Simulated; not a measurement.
# Rh2Si2Ge, r2SCAN: a self-consistent calculation at fixed positions

Program: an electronic-structure code (development build), plane waves with its own PAW datasets. The cell is a crystal's, with a point defect. It was generated, and needn't be a real material.

## Input

Lengths are in Å, energies in eV and positions fractional. Keys for the starting density, mixing and convergence are left out.

```yaml
crystal:
  lattice:
    - [-2.990563, 5.895516, 2.762448]
    - [2.91385, -0.103188, 2.892111]
    - [2.806917, 2.854063, 0.003745]
  atoms:
    - { symbol: Rh, position: [0.13758, 0.370771, 0.190088] }
    - { symbol: Rh, position: [0.611693, 0.8195, 0.274987] }
    - { symbol: Si, position: [0.996413, 0.98839, 0.016724] }
    - { symbol: Si, position: [0.494155, 0.555531, 0.003794] }
    - { symbol: Ge, position: [0.852998, 0.65239, 0.840083] }
kpoints:
  mp_grid: { grid: [3, 5, 6], shift: [0.0, 0.0, 0.5] }
magnetization:
  spin_polarized: false
scf:
  occupations: { method: cold, width: 0.0107 }
  lower_state_search: "off"
hamiltonian:
  pseudopotentials: { kind: paw }
  xc: r2scan
basis:
  ecutwfc: 500
```

## Result

- Free energy: -18410.0576 eV per cell, -3682.0115 eV per atom (its zero depends on the PAW datasets)
- Energy extrapolated to zero smearing: -18410.0576 eV per cell
- Valence electrons: 56
- k-points at the start of the run: 45
- Spin: not polarised

Electrons near each atom are the smooth valence density's integral over a sphere (radii in Å: Rh 1.40, Si 1.40, Ge 1.40). The spheres may overlap, only waves up to 11 Å⁻¹ are summed, and the values aren't ionic charges.

| Atom | Electrons |
|---|---|
| Rh 1 | 16.28 |
| Rh 2 | 16.49 |
| Si 3 | 3.67 |
| Si 4 | 3.71 |
| Ge 5 | 13.27 |

Long-wave Fourier components of the smooth valence density, as its integral over the cell times exp(-iG·r), in electrons:

| h k l | d, Å | Re | Im |
|---|---|---|---|
| 1 0 0 | 6.675 | 5.90 | 8.32 |
| 0 1 0 | 3.512 | -9.15 | 11.4 |
| 1 0 1 | 3.478 | -0.18 | 6.85 |
| 0 1 1 | 3.442 | -11.3 | -2.17 |
| 1 -1 0 | 3.439 | 10.4 | 13.8 |
| 2 0 0 | 3.338 | 0.01 | -13.0 |
| 1 1 1 | 3.282 | -10.1 | 13.2 |
| 0 0 1 | 3.275 | 10.5 | -13.6 |
| 2 0 1 | 2.924 | -28.0 | 0.29 |
| 1 -1 -1 | 2.876 | -23.8 | -0.77 |
| 1 1 0 | 2.857 | -27.3 | -3.72 |
| 2 -1 0 | 2.744 | 8.66 | -3.34 |
| 2 1 1 | 2.615 | 3.78 | -8.60 |
| 1 0 -1 | 2.593 | 12.8 | -5.57 |

This state isn't known to be the ground state.
